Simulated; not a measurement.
# Sn2Br4Ni4Sb2Te4, PBEsol: a self-consistent calculation at fixed positions

Program: an electronic-structure code (development build), plane waves with its own PAW datasets. The cell is a stack of two films. It was generated, and needn't be a real material.

## Input

Lengths are in Å, energies in eV and positions fractional. Keys for the starting density, mixing and convergence are left out.

```yaml
crystal:
  lattice:
    - [3.96176, -0.031893, -0.028546]
    - [1.953256, 3.458856, -0.019817]
    - [-0.214339, -0.048065, 30.327917]
  atoms:
    - { symbol: Sn, position: [0.765924, 0.257542, 0.117365] }
    - { symbol: Sn, position: [0.715281, 0.250621, 0.327541] }
    - { symbol: Br, position: [0.050319, 0.535883, 0.176488] }
    - { symbol: Br, position: [0.049003, 0.4852, 0.375846] }
    - { symbol: Br, position: [0.298421, 0.981525, 0.061928] }
    - { symbol: Br, position: [0.491646, 0.878286, 0.274469] }
    - { symbol: Ni, position: [0.158579, 0.346556, 0.799493] }
    - { symbol: Ni, position: [0.127099, 0.354941, 0.53883] }
    - { symbol: Ni, position: [0.029265, 0.419524, 0.903076] }
    - { symbol: Ni, position: [0.072988, 0.51037, 0.636603] }
    - { symbol: Sb, position: [0.491239, 0.667646, 0.846692] }
    - { symbol: Sb, position: [0.844794, 0.013409, 0.576203] }
    - { symbol: Te, position: [0.509207, 0.64502, 0.499088] }
    - { symbol: Te, position: [0.761021, 0.049618, 0.758745] }
    - { symbol: Te, position: [0.455041, 0.741499, 0.6697] }
    - { symbol: Te, position: [0.693329, 0.108513, 0.940229] }
kpoints:
  mp_grid: { grid: [5, 5, 1], shift: [0.0, 0.5, 0.5] }
magnetization:
  spin_polarized: false
scf:
  occupations: { method: fermi_dirac }
  lower_state_search: "off"
hamiltonian:
  pseudopotentials: { kind: paw }
  xc: pbesol
basis:
  ecutwfc: 420
```

## Result

- Free energy: -86490.9167 eV per cell, -5405.6823 eV per atom (its zero depends on the PAW datasets)
- Energy extrapolated to zero smearing: -86490.8113 eV per cell
- Valence electrons: 222
- k-points at the start of the run: 13
- Spin: not polarised

Electrons near each atom are the smooth valence density's integral over a sphere (radii in Å: Sn 1.40, Br 1.40, Ni 1.38, Sb 1.40, Te 1.40). The spheres may overlap, only waves up to 11 Å⁻¹ are summed, and the values aren't ionic charges.

| Atom | Electrons |
|---|---|
| Sn 1 | 12.19 |
| Sn 2 | 12.32 |
| Br 3 | 6.07 |
| Br 4 | 6.22 |
| Br 5 | 6.12 |
| Br 6 | 6.14 |
| Ni 7 | 17.68 |
| Ni 8 | 17.91 |
| Ni 9 | 17.65 |
| Ni 10 | 17.80 |
| Sb 11 | 13.04 |
| Sb 12 | 13.15 |
| Te 13 | 14.10 |
| Te 14 | 14.06 |
| Te 15 | 14.17 |
| Te 16 | 14.09 |

Long-wave Fourier components of the smooth valence density, as its integral over the cell times exp(-iG·r), in electrons:

| h k l | d, Å | Re | Im |
|---|---|---|---|
| 0 0 1 | 30.326 | -14.3 | 57.7 |
| 0 0 2 | 15.163 | -0.65 | -1.43 |
| 0 0 3 | 10.108 | -19.6 | 30.1 |
| 0 0 4 | 7.581 | -25.4 | -28.8 |
| 0 0 5 | 6.065 | -25.7 | 26.5 |
| 0 0 6 | 5.054 | 9.17 | 16.7 |
| 0 0 7 | 4.332 | -44.0 | 12.5 |
| 0 0 8 | 3.791 | -6.13 | -36.5 |
| 0 1 0 | 3.474 | -29.6 | -27.5 |
| 1 0 0 | 3.465 | 18.6 | 5.97 |
| 0 1 -1 | 3.453 | 15.7 | -1.64 |
| 0 1 1 | 3.451 | 8.30 | -28.0 |
| 1 0 -1 | 3.447 | -18.8 | -1.71 |
| 1 0 1 | 3.439 | 13.7 | 23.7 |

This state isn't known to be the ground state.
